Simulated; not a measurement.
# NBiCa3, a composed functional: a self-consistent calculation at fixed positions

Program: an electronic-structure code (development build), plane waves with its own PAW datasets. The cell is strained, with displaced atoms. It was generated, and needn't be a real material.

## Input

Lengths are in Å, energies in eV and positions fractional. Keys for the starting density, mixing and convergence are left out.

```yaml
crystal:
  lattice:
    - [4.973541, 0.020101, -0.016221]
    - [0.020101, 4.969503, -0.028965]
    - [-0.016221, -0.028965, 5.000826]
  atoms:
    - { symbol: "N", position: [0.481078, 0.549013, 0.498098] }
    - { symbol: Bi, position: [0.017066, 0.039324, 0.054957] }
    - { symbol: Ca, position: [0.999123, 0.493131, 0.510162] }
    - { symbol: Ca, position: [0.508906, 0.966841, 0.518062] }
    - { symbol: Ca, position: [0.470593, 0.453855, 0.004469] }
kpoints:
  mp_grid: { grid: [4, 4, 4], shift: [0.5, 0.0, 0.5] }
magnetization:
  spin_polarized: false
scf:
  occupations: { method: cold, width: 0.1126 }
  lower_state_search: "off"
hamiltonian:
  pseudopotentials: { kind: paw }
  xc: { exchange: r2scan, correlation: pbe }
basis:
  ecutwfc: 500
```

## Result

- Free energy: -18264.6678 eV per cell, -3652.9336 eV per atom (its zero depends on the PAW datasets)
- Energy extrapolated to zero smearing: -18264.6678 eV per cell
- Valence electrons: 50
- k-points at the start of the run: 32
- Spin: not polarised

Electrons near each atom are the smooth valence density's integral over a sphere (radii in Å: N 1.02, Bi 1.40, Ca 1.40). The spheres may overlap, only waves up to 11 Å⁻¹ are summed, and the values aren't ionic charges.

| Atom | Electrons |
|---|---|
| N 1 | 4.80 |
| Bi 2 | 13.02 |
| Ca 3 | 8.46 |
| Ca 4 | 8.65 |
| Ca 5 | 8.45 |

Long-wave Fourier components of the smooth valence density, as its integral over the cell times exp(-iG·r), in electrons:

| h k l | d, Å | Re | Im |
|---|---|---|---|
| 0 0 1 | 5.000 | -1.25 | -2.93 |
| 1 0 0 | 4.973 | -0.52 | -2.77 |
| 0 1 0 | 4.969 | -0.56 | -2.41 |
| 0 1 -1 | 3.545 | 7.54 | -3.70 |
| 1 0 -1 | 3.538 | 7.08 | 1.24 |
| 1 1 0 | 3.529 | 5.83 | -2.41 |
| 1 0 1 | 3.515 | 6.20 | -5.22 |
| 0 1 1 | 3.505 | 5.55 | -8.74 |
| 1 -1 0 | 3.501 | 6.81 | 4.22 |
| 1 1 -1 | 2.901 | 19.6 | 5.29 |
| 1 -1 1 | 2.873 | 20.0 | -6.26 |
| 1 1 1 | 2.866 | 18.0 | -1.73 |
| 1 -1 -1 | 2.863 | 19.6 | 1.01 |
| 0 0 2 | 2.500 | 21.8 | -5.83 |

This state isn't known to be the ground state.
